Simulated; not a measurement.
# As, PBE: a self-consistent calculation at fixed positions

Program: an electronic-structure code (development build), plane waves with its own PAW datasets. The cell is a known structure type with other elements put in, at an estimated volume. It was generated, and needn't be a real material.

## Input

Lengths are in Å, energies in eV and positions fractional. Keys for the starting density, mixing and convergence are left out.

```yaml
crystal:
  lattice:
    - [0.0, 2.083305, 2.083305]
    - [2.083305, 0.0, 2.083305]
    - [2.083305, 2.083305, 0.0]
  atoms:
    - { symbol: As, position: [0.0, 0.0, 0.0] }
kpoints:
  mp_grid: { grid: [7, 7, 7], shift: [0.0, 0.0, 0.0] }
magnetization:
  spin_polarized: false
scf:
  occupations: { method: fermi_dirac }
  lower_state_search: "off"
hamiltonian:
  pseudopotentials: { kind: paw }
  xc: pbe
basis:
  ecutwfc: 420
```

## Result

- Free energy: -4855.5711 eV per cell, -4855.5711 eV per atom (its zero depends on the PAW datasets)
- Energy extrapolated to zero smearing: -4855.5525 eV per cell
- Valence electrons: 15
- k-points at the start of the run: 20
- Spin: not polarised

Electrons near each atom are the smooth valence density's integral over a sphere (radii in Å: As 1.40). The spheres may overlap, only waves up to 11 Å⁻¹ are summed, and the values aren't ionic charges.

| Atom | Electrons |
|---|---|
| As 1 | 13.85 |

Long-wave Fourier components of the smooth valence density, as its integral over the cell times exp(-iG·r), in electrons:

| h k l | d, Å | Re | Im |
|---|---|---|---|
| 0 0 1 | 2.406 | 8.45 | 0.00 |
| 0 1 0 | 2.406 | 8.45 | 0.00 |
| 1 0 0 | 2.406 | 8.45 | 0.00 |
| 1 1 1 | 2.406 | 8.45 | 0.00 |
| 0 1 1 | 2.083 | 7.43 | 0.00 |
| 1 0 1 | 2.083 | 7.43 | 0.00 |
| 1 1 0 | 2.083 | 7.43 | 0.00 |
| 0 1 -1 | 1.473 | 4.99 | 0.00 |
| 1 0 -1 | 1.473 | 4.99 | 0.00 |
| 1 1 2 | 1.473 | 4.99 | 0.00 |
| 1 -1 0 | 1.473 | 4.99 | 0.00 |
| 1 2 1 | 1.473 | 4.99 | 0.00 |
| 2 1 1 | 1.473 | 4.99 | 0.00 |
| 0 1 2 | 1.256 | 3.88 | 0.00 |

This state isn't known to be the ground state.
